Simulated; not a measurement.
# ZnCa2N2, r2SCAN: a self-consistent calculation at fixed positions

Program: an electronic-structure code (development build), plane waves with its own PAW datasets. The cell is strained, with displaced atoms. It was generated, and needn't be a real material.

## Input

Lengths are in Å, energies in eV and positions fractional. Keys for the starting density, mixing and convergence are left out.

```yaml
crystal:
  lattice:
    - [-0.014755, 3.675096, -0.007738]
    - [3.670766, -0.014755, -0.000269]
    - [1.82848, 1.843837, -6.432798]
  atoms:
    - { symbol: Zn, position: [0.952261, 0.985987, 0.018848] }
    - { symbol: Ca, position: [0.35821, 0.361255, 0.300347] }
    - { symbol: Ca, position: [0.601073, 0.660988, 0.668404] }
    - { symbol: "N", position: [0.125758, 0.17918, 0.690102] }
    - { symbol: "N", position: [0.843834, 0.841265, 0.266831] }
kpoints:
  mp_grid: { grid: [5, 5, 3], shift: [0.0, 0.5, 0.5] }
magnetization:
  spin_polarized: false
scf:
  occupations: { method: fermi_dirac }
  lower_state_search: "off"
hamiltonian:
  pseudopotentials: { kind: paw }
  xc: r2scan
basis:
  ecutwfc: 500
```

## Result

- Free energy: -7741.6231 eV per cell, -1548.3246 eV per atom (its zero depends on the PAW datasets)
- Energy extrapolated to zero smearing: -7741.6225 eV per cell
- Valence electrons: 42
- k-points at the start of the run: 38
- Spin: not polarised

Electrons near each atom are the smooth valence density's integral over a sphere (radii in Å: Zn 1.40, Ca 1.40, N 1.02). The spheres may overlap, only waves up to 11 Å⁻¹ are summed, and the values aren't ionic charges.

| Atom | Electrons |
|---|---|
| Zn 1 | 12.30 |
| Ca 2 | 8.49 |
| Ca 3 | 8.45 |
| N 4 | 4.68 |
| N 5 | 5.02 |

Long-wave Fourier components of the smooth valence density, as the integral over the cell of the density times exp(-iG·r), in electrons:

| h k l | d, Å | Re | Im |
|---|---|---|---|
| 0 0 1 | 6.429 | 1.67 | -2.19 |
| 1 0 1 | 3.537 | 9.44 | 1.78 |
| 0 1 1 | 3.530 | 8.59 | -0.04 |
| 1 0 0 | 3.530 | 4.67 | 2.02 |
| 0 1 0 | 3.530 | 5.53 | 1.08 |
| 0 0 2 | 3.214 | -6.08 | -5.47 |
| 1 0 2 | 2.796 | 12.5 | 1.71 |
| 0 1 2 | 2.788 | 13.0 | -1.02 |
| 0 1 -1 | 2.788 | 11.9 | 1.18 |
| 1 0 -1 | 2.784 | 11.2 | 3.82 |
| 1 -1 0 | 2.608 | 22.9 | 4.46 |
| 1 1 1 | 2.587 | 22.5 | 4.49 |
| 1 -1 1 | 2.419 | 0.22 | -1.55 |
| 1 -1 -1 | 2.414 | 4.34 | 2.24 |

This state isn't known to be the ground state.
